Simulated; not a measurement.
# O6FeReSr2, a composed functional: a self-consistent calculation at fixed positions

Program: an electronic-structure code (development build), plane waves with its own PAW datasets. The cell is a known structure type with other elements put in, at an estimated volume. It was generated, and needn't be a real material.

## Input

Lengths are in Å, energies in eV and positions fractional. Keys for the starting density, mixing and convergence are left out.

```yaml
crystal:
  lattice:
    - [0.0, 5.56048985, 0.0]
    - [5.56048985, 0.0, 0.0]
    - [2.78024442, 2.78024442, -3.97393501]
  atoms:
    - { symbol: O, position: [0.2282, 0.2897, 0.0] }
    - { symbol: O, position: [0.2897, 0.7718, 0.0] }
    - { symbol: O, position: [0.7718, 0.7103, 0.0] }
    - { symbol: O, position: [0.7103, 0.2282, 0.0] }
    - { symbol: Fe, position: [0.0, 0.0, 0.0] }
    - { symbol: Re, position: [0.5, 0.5, 0.0] }
    - { symbol: Sr, position: [0.75, 0.25, 0.5] }
    - { symbol: Sr, position: [0.25, 0.75, 0.5] }
    - { symbol: O, position: [0.2575, 0.2575, 0.485] }
    - { symbol: O, position: [0.7425, 0.7425, 0.515] }
kpoints:
  mp_grid: { grid: [4, 4, 5], shift: [0.0, 0.0, 0.5] }
magnetization:
  spin_polarized: false
scf:
  occupations: { method: gaussian, width: 0.2568 }
  lower_state_search: "off"
hamiltonian:
  pseudopotentials: { kind: paw }
  xc: { exchange: pbe, correlation: lyp }
basis:
  ecutwfc: 420
```

## Result

- Free energy: -25838.2221 eV per cell, -2583.8222 eV per atom (its zero depends on the PAW datasets)
- Energy extrapolated to zero smearing: -25838.1202 eV per cell
- Valence electrons: 87
- k-points at the start of the run: 42
- Spin: not polarised

Electrons near each atom are the smooth valence density's integral over a sphere (radii in Å: O 0.95, Fe 1.40, Re 1.40, Sr 1.40). The spheres may overlap, only waves up to 11 Å⁻¹ are summed, and the values aren't ionic charges.

| Atom | Electrons |
|---|---|
| O 1 | 5.76 |
| O 2 | 5.76 |
| O 3 | 5.76 |
| O 4 | 5.76 |
| Fe 5 | 15.92 |
| Re 6 | 14.75 |
| Sr 7 | 8.05 |
| Sr 8 | 8.05 |
| O 9 | 5.75 |
| O 10 | 5.75 |

Long-wave Fourier components of the smooth valence density, as its integral over the cell times exp(-iG·r), in electrons:

| h k l | d, Å | Re | Im |
|---|---|---|---|
| 0 1 1 | 4.556 | 0.82 | 0.00 |
| 1 0 1 | 4.556 | 0.82 | 0.00 |
| 0 1 0 | 4.556 | 0.82 | 0.00 |
| 1 0 0 | 4.556 | 0.82 | 0.00 |
| 0 0 1 | 3.974 | 21.2 | 0.00 |
| 1 1 1 | 3.932 | 20.3 | 0.00 |
| 1 -1 0 | 3.932 | 20.3 | 0.00 |
| 1 1 2 | 2.795 | 17.6 | 0.00 |
| 1 -1 1 | 2.795 | 17.6 | 0.00 |
| 1 -1 -1 | 2.795 | 17.6 | 0.00 |
| 1 1 0 | 2.795 | 17.6 | 0.00 |
| 0 2 1 | 2.780 | 19.5 | 0.00 |
| 2 0 1 | 2.780 | 19.5 | 0.00 |
| 0 1 2 | 2.392 | 3.96 | 0.00 |

This state isn't known to be the ground state.
